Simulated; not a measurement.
# C2Cl6F6Si2, PBEsol: a self-consistent calculation at fixed positions

Program: an electronic-structure code (development build), plane waves with its own PAW datasets. The cell matches entry 7221523 of the Crystallography Open Database, at 0.994 times its volume per atom.

## Input

Lengths are in Å, energies in eV and positions fractional. Keys for the starting density, mixing and convergence are left out.

```yaml
crystal:
  lattice:
    - [5.81016606, 4.68196394, 0.0]
    - [5.81016606, -4.68196394, 0.0]
    - [0.29489936, 0.0, -6.20733711]
  atoms:
    - { symbol: C, position: [0.3542, 0.3542, 0.2408] }
    - { symbol: C, position: [0.6458, 0.6458, 0.7592] }
    - { symbol: Cl, position: [0.3005, 0.9488, 0.19383] }
    - { symbol: Cl, position: [0.0512, 0.6995, 0.80617] }
    - { symbol: Cl, position: [0.6995, 0.0512, 0.80617] }
    - { symbol: Cl, position: [0.9488, 0.3005, 0.19383] }
    - { symbol: F, position: [0.37036, 0.37036, 0.0265] }
    - { symbol: F, position: [0.62964, 0.62964, 0.9735] }
    - { symbol: Cl, position: [0.17275, 0.17275, 0.6389] }
    - { symbol: Cl, position: [0.82725, 0.82725, 0.3611] }
    - { symbol: Si, position: [0.19175, 0.19175, 0.31805] }
    - { symbol: Si, position: [0.80825, 0.80825, 0.68195] }
    - { symbol: F, position: [0.52016, 0.29056, 0.3157] }
    - { symbol: F, position: [0.70944, 0.47984, 0.6843] }
    - { symbol: F, position: [0.47984, 0.70944, 0.6843] }
    - { symbol: F, position: [0.29056, 0.52016, 0.3157] }
kpoints:
  mp_grid: { grid: [3, 3, 3], shift: [0.0, 0.0, 0.5] }
magnetization:
  spin_polarized: false
scf:
  occupations: { method: fermi_dirac }
  lower_state_search: "off"
hamiltonian:
  pseudopotentials: { kind: paw }
  xc: pbesol
basis:
  ecutwfc: 420
```

## Result

- Free energy: -12909.7981 eV per cell, -806.8624 eV per atom (its zero depends on the PAW datasets)
- Energy extrapolated to zero smearing: -12909.7981 eV per cell
- Valence electrons: 100
- k-points at the start of the run: 10
- Spin: not polarised

Electrons near each atom are the smooth valence density's integral over a sphere (radii in Å: C 1.06, Cl 1.28, F 0.96, Si 1.40). The spheres may overlap, only waves up to 11 Å⁻¹ are summed, and the values aren't ionic charges.

| Atom | Electrons |
|---|---|
| C 1 | 5.80 |
| C 2 | 5.80 |
| Cl 3 | 6.31 |
| Cl 4 | 6.31 |
| Cl 5 | 6.31 |
| Cl 6 | 6.31 |
| F 7 | 6.86 |
| F 8 | 6.86 |
| Cl 9 | 6.31 |
| Cl 10 | 6.31 |
| Si 11 | 4.69 |
| Si 12 | 4.69 |
| F 13 | 6.87 |
| F 14 | 6.87 |
| F 15 | 6.87 |
| F 16 | 6.87 |

Long-wave Fourier components of the smooth valence density, as the integral over the cell of the density times exp(-iG·r), in electrons:

| h k l | d, Å | Re | Im |
|---|---|---|---|
| 0 1 0 | 7.288 | -14.2 | 0.00 |
| 1 0 0 | 7.288 | -14.2 | 0.00 |
| 0 0 1 | 6.207 | 0.95 | 0.00 |
| 1 1 0 | 5.804 | -3.21 | 0.00 |
| 0 1 1 | 4.797 | -22.8 | 0.00 |
| 1 0 1 | 4.797 | -22.8 | 0.00 |
| 1 -1 0 | 4.682 | 23.9 | 0.00 |
| 0 1 -1 | 4.658 | 14.8 | 0.00 |
| 1 0 -1 | 4.658 | 14.8 | 0.00 |
| 1 1 1 | 4.343 | 13.9 | 0.00 |
| 1 1 -1 | 4.142 | -13.3 | 0.00 |
| 1 -1 1 | 3.738 | 0.07 | 0.00 |
| 1 -1 -1 | 3.738 | 0.07 | 0.00 |
| 0 2 0 | 3.644 | -8.11 | 0.00 |

This state isn't known to be the ground state.
